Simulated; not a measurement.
# I16Fe8, PBE: a self-consistent calculation at fixed positions

Program: an electronic-structure code (development build), plane waves with its own PAW datasets. The cell is a crystal's, with a point defect. It was generated, and needn't be a real material.

## Input

Lengths are in Å, energies in eV and positions fractional. Keys for the starting density, mixing and convergence are left out.

```yaml
crystal:
  lattice:
    - [3.819668, 0.036717, -6.485262]
    - [1.854884, 10.068917, -0.089983]
    - [6.250829, -3.546227, 6.816318]
  atoms:
    - { symbol: I, position: [0.988918, 0.98181, 0.985508] }
    - { symbol: Fe, position: [0.483925, 0.497417, 0.480535] }
    - { symbol: Fe, position: [0.245851, 0.738605, 0.254838] }
    - { symbol: Fe, position: [0.374685, 0.125244, 0.373226] }
    - { symbol: Fe, position: [0.731192, 0.24956, 0.745775] }
    - { symbol: Fe, position: [0.123845, 0.37566, 0.126434] }
    - { symbol: Fe, position: [0.880794, 0.623336, 0.88687] }
    - { symbol: Fe, position: [0.61848, 0.87573, 0.623203] }
    - { symbol: I, position: [0.806194, 0.225038, 0.064296] }
    - { symbol: I, position: [0.306989, 0.748239, 0.542883] }
    - { symbol: I, position: [0.075295, 0.981436, 0.314298] }
    - { symbol: I, position: [0.166857, 0.358792, 0.412948] }
    - { symbol: I, position: [0.5466, 0.515276, 0.817996] }
    - { symbol: I, position: [0.932011, 0.619409, 0.173099] }
    - { symbol: I, position: [0.685683, 0.880377, 0.939275] }
    - { symbol: I, position: [0.430975, 0.099265, 0.678245] }
    - { symbol: I, position: [0.561014, 0.89468, 0.313505] }
    - { symbol: Fe, position: [0.30828, 0.143822, 0.065734] }
    - { symbol: I, position: [0.095476, 0.371158, 0.820626] }
    - { symbol: I, position: [0.450207, 0.518097, 0.19966] }
    - { symbol: I, position: [0.843754, 0.643692, 0.572996] }
    - { symbol: I, position: [0.92881, 0.012654, 0.69522] }
    - { symbol: I, position: [0.680156, 0.256959, 0.440469] }
    - { symbol: I, position: [0.2018, 0.756611, 0.94541] }
kpoints:
  mp_grid: { grid: [3, 2, 2], shift: [0.5, 0.5, 0.0] }
magnetization:
  spin_polarized: false
scf:
  occupations: { method: fermi_dirac }
  lower_state_search: "off"
hamiltonian:
  pseudopotentials: { kind: paw }
  xc: pbe
basis:
  ecutwfc: 420
```

## Result

- Free energy: -156034.7447 eV per cell, -6501.4477 eV per atom (its zero depends on the PAW datasets)
- Energy extrapolated to zero smearing: -156034.0574 eV per cell
- Valence electrons: 400
- k-points at the start of the run: 6
- Spin: not polarised

Electrons near each atom are the smooth valence density's integral over a sphere (radii in Å: I 1.40, Fe 1.40). The spheres may overlap, only waves up to 11 Å⁻¹ are summed, and the values aren't ionic charges.

| Atom | Electrons |
|---|---|
| I 1 | 15.31 |
| Fe 2 | 15.20 |
| Fe 3 | 15.43 |
| Fe 4 | 15.37 |
| Fe 5 | 15.15 |
| Fe 6 | 15.23 |
| Fe 7 | 15.23 |
| Fe 8 | 15.39 |
| I 9 | 15.09 |
| I 10 | 15.08 |
| I 11 | 15.10 |
| I 12 | 15.06 |
| I 13 | 15.04 |
| I 14 | 15.10 |
| I 15 | 15.22 |
| I 16 | 15.09 |
| I 17 | 15.06 |
| Fe 18 | 14.99 |
| I 19 | 15.01 |
| I 20 | 15.08 |
| I 21 | 15.04 |
| I 22 | 15.13 |
| I 23 | 15.07 |
| I 24 | 15.10 |

Long-wave Fourier components of the smooth valence density, as its integral over the cell times exp(-iG·r), in electrons:

| h k l | d, Å | Re | Im |
|---|---|---|---|
| 0 1 0 | 9.922 | 5.63 | 4.34 |
| 0 0 1 | 9.281 | 1.69 | -5.91 |
| 0 1 -1 | 7.697 | -2.12 | -5.13 |
| 1 0 0 | 7.232 | -1.54 | -6.15 |
| 1 0 -1 | 6.588 | 117 | 3.01 |
| 0 1 1 | 6.125 | -4.87 | 8.09 |
| 1 1 -1 | 6.064 | 1.29 | 4.12 |
| 1 1 0 | 5.959 | -2.53 | 9.45 |
| 1 -1 0 | 5.736 | -2.28 | 4.40 |
| 1 0 1 | 5.101 | -0.83 | 4.61 |
| 1 -1 -1 | 5.051 | 9.37 | 1.49 |
| 0 2 0 | 4.961 | -0.64 | -4.95 |
| 0 2 -1 | 4.852 | -0.50 | -6.26 |
| 1 -1 1 | 4.724 | 4.48 | 5.98 |

This state isn't known to be the ground state.
